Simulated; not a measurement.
# Ti2Co4Se8K2, PBE: a self-consistent calculation at fixed positions

Program: an electronic-structure code (development build), plane waves with its own PAW datasets. The cell is disordered. It was generated, and needn't be a real material.

## Input

Lengths are in Å, energies in eV and positions fractional. Keys for the starting density, mixing and convergence are left out.

```yaml
crystal:
  lattice:
    - [7.638386, -0.03588, 0.200314]
    - [-1.060615, 8.550259, 0.667049]
    - [0.684441, 0.368601, 6.426561]
  atoms:
    - { symbol: Ti, position: [0.619664, 0.724529, 0.033961] }
    - { symbol: Ti, position: [0.951704, 0.010005, 0.036546] }
    - { symbol: Co, position: [0.277887, 0.848191, 0.944833] }
    - { symbol: Co, position: [0.205383, 0.140578, 0.319089] }
    - { symbol: Se, position: [0.82034, 0.327596, 0.241907] }
    - { symbol: Se, position: [0.394214, 0.142852, 0.712146] }
    - { symbol: K, position: [0.760786, 0.996689, 0.568256] }
    - { symbol: K, position: [0.295451, 0.776716, 0.453999] }
    - { symbol: Se, position: [0.736648, 0.601976, 0.632287] }
    - { symbol: Se, position: [0.552462, 0.099618, 0.171861] }
    - { symbol: Co, position: [0.017874, 0.567609, 0.857735] }
    - { symbol: Co, position: [0.090716, 0.407876, 0.474447] }
    - { symbol: Se, position: [0.361325, 0.375789, 0.9901] }
    - { symbol: Se, position: [0.93859, 0.672218, 0.243298] }
    - { symbol: Se, position: [0.75921, 0.294407, 0.840691] }
    - { symbol: Se, position: [0.454548, 0.44005, 0.492506] }
kpoints:
  mp_grid: { grid: [3, 2, 3], shift: [0.0, 0.0, 0.0] }
magnetization:
  spin_polarized: false
scf:
  occupations: { method: fermi_dirac }
  lower_state_search: "off"
hamiltonian:
  pseudopotentials: { kind: paw }
  xc: pbe
basis:
  ecutwfc: 420
```

## Result

- Free energy: -72320.0812 eV per cell, -4520.0051 eV per atom (its zero depends on the PAW datasets)
- Energy extrapolated to zero smearing: -72319.5716 eV per cell
- Valence electrons: 238
- k-points at the start of the run: 10
- Spin: not polarised

Electrons near each atom are the smooth valence density's integral over a sphere (radii in Å: Ti 1.40, Co 1.39, Se 1.40, K 1.40). The spheres may overlap, only waves up to 11 Å⁻¹ are summed, and the values aren't ionic charges.

| Atom | Electrons |
|---|---|
| Ti 1 | 10.32 |
| Ti 2 | 10.35 |
| Co 3 | 16.00 |
| Co 4 | 15.96 |
| Se 5 | 14.74 |
| Se 6 | 14.72 |
| K 7 | 7.87 |
| K 8 | 7.87 |
| Se 9 | 14.80 |
| Se 10 | 14.77 |
| Co 11 | 15.93 |
| Co 12 | 15.94 |
| Se 13 | 14.64 |
| Se 14 | 14.81 |
| Se 15 | 14.76 |
| Se 16 | 14.74 |

Long-wave Fourier components of the smooth valence density, as its integral over the cell times exp(-iG·r), in electrons:

| h k l | d, Å | Re | Im |
|---|---|---|---|
| 0 1 0 | 8.491 | -23.5 | -25.5 |
| 1 0 0 | 7.497 | 1.96 | -2.15 |
| 0 0 1 | 6.355 | 11.5 | -7.27 |
| 1 -1 0 | 6.068 | -15.7 | -32.5 |
| 0 1 1 | 5.465 | 11.3 | -1.83 |
| 1 1 0 | 5.258 | -23.7 | 0.89 |
| 1 0 1 | 5.248 | -3.38 | -7.83 |
| 0 1 -1 | 4.780 | 27.6 | 25.5 |
| 1 0 -1 | 4.527 | 1.19 | 16.8 |
| 1 1 1 | 4.493 | 14.7 | 8.14 |
| 1 -1 1 | 4.436 | -12.0 | -15.9 |
| 1 -1 -1 | 4.343 | -26.2 | -2.59 |
| 0 2 0 | 4.245 | -2.56 | -8.31 |
| 1 -2 0 | 3.945 | -8.59 | 0.59 |

This state isn't known to be the ground state.
